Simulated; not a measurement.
# Hf, PBEsol: a self-consistent calculation at fixed positions

Program: an electronic-structure code (development build), plane waves with its own PAW datasets. The cell is a known structure type with other elements put in, at an estimated volume. It was generated, and needn't be a real material.

## Input

Lengths are in Å, energies in eV and positions fractional. Keys for the starting density, mixing and convergence are left out.

```yaml
crystal:
  lattice:
    - [0.0, 2.221514, 2.221514]
    - [2.221514, 0.0, 2.221514]
    - [2.221514, 2.221514, 0.0]
  atoms:
    - { symbol: Hf, position: [0.0, 0.0, 0.0] }
kpoints:
  mp_grid: { grid: [7, 7, 7], shift: [0.0, 0.0, 0.0] }
magnetization:
  spin_polarized: false
scf:
  occupations: { method: fermi_dirac, width: 0.0512 }
  lower_state_search: "off"
hamiltonian:
  pseudopotentials: { kind: paw }
  xc: pbesol
basis:
  ecutwfc: 420
```

## Result

- Free energy: -15597.9519 eV per cell, -15597.9519 eV per atom (its zero depends on the PAW datasets)
- Energy extrapolated to zero smearing: -15597.9433 eV per cell
- Valence electrons: 26
- k-points at the start of the run: 20
- Spin: not polarised

Electrons near each atom are the smooth valence density's integral over a sphere (radii in Å: Hf 1.40). The spheres may overlap, only waves up to 11 Å⁻¹ are summed, and the values aren't ionic charges.

| Atom | Electrons |
|---|---|
| Hf 1 | 24.05 |

Long-wave Fourier components of the smooth valence density, as its integral over the cell times exp(-iG·r), in electrons:

| h k l | d, Å | Re | Im |
|---|---|---|---|
| 0 0 1 | 2.565 | 15.4 | 0.00 |
| 0 1 0 | 2.565 | 15.4 | 0.00 |
| 1 0 0 | 2.565 | 15.4 | 0.00 |
| 1 1 1 | 2.565 | 15.4 | 0.00 |
| 0 1 1 | 2.221 | 13.6 | 0.00 |
| 1 0 1 | 2.221 | 13.6 | 0.00 |
| 1 1 0 | 2.221 | 13.6 | 0.00 |
| 0 1 -1 | 1.571 | 8.59 | 0.00 |
| 1 0 -1 | 1.571 | 8.59 | 0.00 |
| 1 1 2 | 1.571 | 8.59 | 0.00 |
| 1 -1 0 | 1.571 | 8.59 | 0.00 |
| 1 2 1 | 1.571 | 8.59 | 0.00 |
| 2 1 1 | 1.571 | 8.59 | 0.00 |
| 0 1 2 | 1.340 | 6.07 | 0.00 |

This state isn't known to be the ground state.
